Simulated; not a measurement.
# Ni4O2Si4, PBE: a self-consistent calculation at fixed positions

Program: an electronic-structure code (development build), plane waves with its own PAW datasets. The cell is a slab in vacuum. It was generated, and needn't be a real material.

## Input

Lengths are in Å, energies in eV and positions fractional. Keys for the starting density, mixing and convergence are left out.

```yaml
crystal:
  lattice:
    - [3.729883, 0.0, 0.0]
    - [-0.036327, 3.704429, 0.0]
    - [0.0, 0.0, 20.487096]
  atoms:
    - { symbol: Ni, position: [0.768876, 0.290452, 0.027089] }
    - { symbol: Ni, position: [0.304141, 0.867086, 0.234929] }
    - { symbol: Ni, position: [0.319909, 0.828327, 0.031985] }
    - { symbol: Ni, position: [0.819861, 0.310916, 0.235485] }
    - { symbol: O, position: [0.310777, 0.314211, 0.132144] }
    - { symbol: O, position: [0.811268, 0.839321, 0.344851] }
    - { symbol: Si, position: [0.802649, 0.815949, 0.182925] }
    - { symbol: Si, position: [0.282085, 0.347324, 0.391686] }
    - { symbol: Si, position: [0.846334, 0.806987, 0.078856] }
    - { symbol: Si, position: [0.321893, 0.356696, 0.284699] }
kpoints:
  mp_grid: { grid: [5, 5, 1], shift: [0.5, 0.0, 0.0] }
magnetization:
  spin_polarized: false
scf:
  occupations: { method: fermi_dirac }
  lower_state_search: "off"
hamiltonian:
  pseudopotentials: { kind: paw }
  xc: pbe
basis:
  ecutwfc: 420
```

## Result

- Free energy: -27026.2774 eV per cell, -2702.6277 eV per atom (its zero depends on the PAW datasets)
- Energy extrapolated to zero smearing: -27026.1782 eV per cell
- Valence electrons: 100
- k-points at the start of the run: 13
- Spin: not polarised

Electrons near each atom are the smooth valence density's integral over a sphere (radii in Å: Ni 1.38, O 0.95, Si 1.40). The spheres may overlap, only waves up to 11 Å⁻¹ are summed, and the values aren't ionic charges.

| Atom | Electrons |
|---|---|
| Ni 1 | 17.74 |
| Ni 2 | 18.42 |
| Ni 3 | 17.85 |
| Ni 4 | 18.42 |
| O 5 | 5.30 |
| O 6 | 5.31 |
| Si 7 | 4.24 |
| Si 8 | 2.81 |
| Si 9 | 4.41 |
| Si 10 | 4.36 |

Long-wave Fourier components of the smooth valence density, as its integral over the cell times exp(-iG·r), in electrons:

| h k l | d, Å | Re | Im |
|---|---|---|---|
| 0 0 1 | 20.487 | 40.3 | -63.2 |
| 0 0 2 | 10.243 | -7.40 | -20.2 |
| 0 0 3 | 6.829 | 21.0 | 7.51 |
| 0 0 4 | 5.122 | 42.6 | -13.7 |
| 0 0 5 | 4.097 | 28.5 | -43.1 |
| 1 0 0 | 3.730 | -2.67 | 0.68 |
| 0 1 0 | 3.704 | 7.76 | -3.85 |
| 1 0 1 | 3.669 | -5.74 | -1.63 |
| 1 0 -1 | 3.669 | -4.48 | -0.40 |
| 0 1 1 | 3.645 | 0.18 | -8.88 |
| 0 1 -1 | 3.645 | 4.95 | 1.57 |
| 1 0 2 | 3.505 | -10.2 | 4.89 |
| 1 0 -2 | 3.505 | -0.15 | -1.98 |
| 0 1 2 | 3.484 | -5.97 | 0.66 |

This state isn't known to be the ground state.
